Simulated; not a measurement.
# Se4Al2V, LDA +U with spin-orbit coupling: a self-consistent calculation at fixed positions

Program: an electronic-structure code (development build), plane waves with its own PAW datasets. The cell is a known structure type with other elements put in, at an estimated volume. It was generated, and needn't be a real material.

## Input

Lengths are in Å, energies in eV and positions fractional. Keys for the starting density, mixing and convergence are left out.

```yaml
crystal:
  lattice:
    - [0.0, 5.587747, 0.0]
    - [5.587747, 0.0, 0.0]
    - [2.793874, 2.793874, -5.192026]
  atoms:
    - { symbol: Se, position: [0.405, 0.405, 0.73] }
    - { symbol: Se, position: [0.595, 0.135, 0.27] }
    - { symbol: Se, position: [0.865, 0.865, 0.73] }
    - { symbol: Se, position: [0.135, 0.595, 0.27] }
    - { symbol: Al, position: [0.75, 0.25, 0.5] }
    - { symbol: Al, position: [0.5, 0.5, 0.0] }
    - { symbol: V, position: [0.0, 0.0, 0.0], spin: 2, spin_axis: [0.42822, 0.42822, -0.79578] }
kpoints:
  mp_grid: { grid: [4, 4, 4], shift: [0.0, 0.0, 0.0] }
magnetization:
  noncollinear: true
  spin_orbit: true
scf:
  occupations: { method: fermi_dirac, width: 0.0992 }
hamiltonian:
  pseudopotentials: { kind: paw_fr }
  xc: lda
  hubbard:
    projectors: all-electron-ortho-atomic
    sites: [{ species: V, l: d, u: 1.88, j: 0.73 }]
basis:
  ecutwfc: 420
```

## Result

- Free energy: -25422.9764 eV per cell, -3631.8538 eV per atom (its zero depends on the PAW datasets)
- Energy extrapolated to zero smearing: -25422.9603 eV per cell
- Valence electrons: 83
- k-points at the start of the run: 64
- Spin: spinor wavefunctions
- Total spin moment of the cell: about (0.0, -0.1, -3.0) μB

Electrons near each atom are the smooth valence density's integral over a sphere (radii in Å: Se 1.40, Al 1.40, V 1.40). The spheres may overlap, only waves up to 11 Å⁻¹ are summed, and the values aren't ionic charges. The spin moments are the program's own, under a smooth weight round each atom that overlaps its neighbours', so an atom can show some of a neighbour's spin and they needn't add up to the total.

| Atom | Electrons | Spin moment (x, y, z), μB |
|---|---|---|
| Se 1 | 15.26 | 0.00, 0.00, -0.02 |
| Se 2 | 15.25 | 0.00, 0.00, -0.01 |
| Se 3 | 15.26 | 0.00, 0.00, -0.02 |
| Se 4 | 15.25 | 0.00, 0.00, -0.01 |
| Al 5 | 2.56 | 0.00, 0.00, -0.03 |
| Al 6 | 2.60 | 0.00, 0.00, -0.02 |
| V 7 | 11.93 | -0.03, -0.05, -2.25 |

Eigenvalues of the Hubbard occupation matrices (spin and orbital together):

- V 7 3d: 0.03 0.04 0.09 0.12 0.15 0.20 0.21 0.90 0.97 0.98

Long-wave Fourier components of the smooth valence density, as its integral over the cell times exp(-iG·r), in electrons:

| h k l | d, Å | Re | Im |
|---|---|---|---|
| 0 0 1 | 5.192 | 3.91 | -0.05 |
| 0 1 1 | 4.921 | 4.58 | 1.49 |
| 1 0 1 | 4.921 | 4.58 | -1.54 |
| 0 1 0 | 4.921 | 4.58 | -1.49 |
| 1 0 0 | 4.921 | 4.58 | 1.54 |
| 1 -1 0 | 3.951 | 10.5 | 0.00 |
| 1 1 1 | 3.951 | 10.4 | 0.00 |
| 1 1 2 | 3.144 | 9.64 | -44.1 |
| 1 -1 1 | 3.144 | 9.69 | 44.0 |
| 1 -1 -1 | 3.144 | 9.69 | -44.0 |
| 1 1 0 | 3.144 | 9.64 | 44.1 |
| 0 1 2 | 2.942 | 12.3 | -0.37 |
| 1 0 2 | 2.942 | 12.3 | 0.27 |
| 0 1 -1 | 2.942 | 12.3 | 0.37 |

This state isn't known to be the ground state.
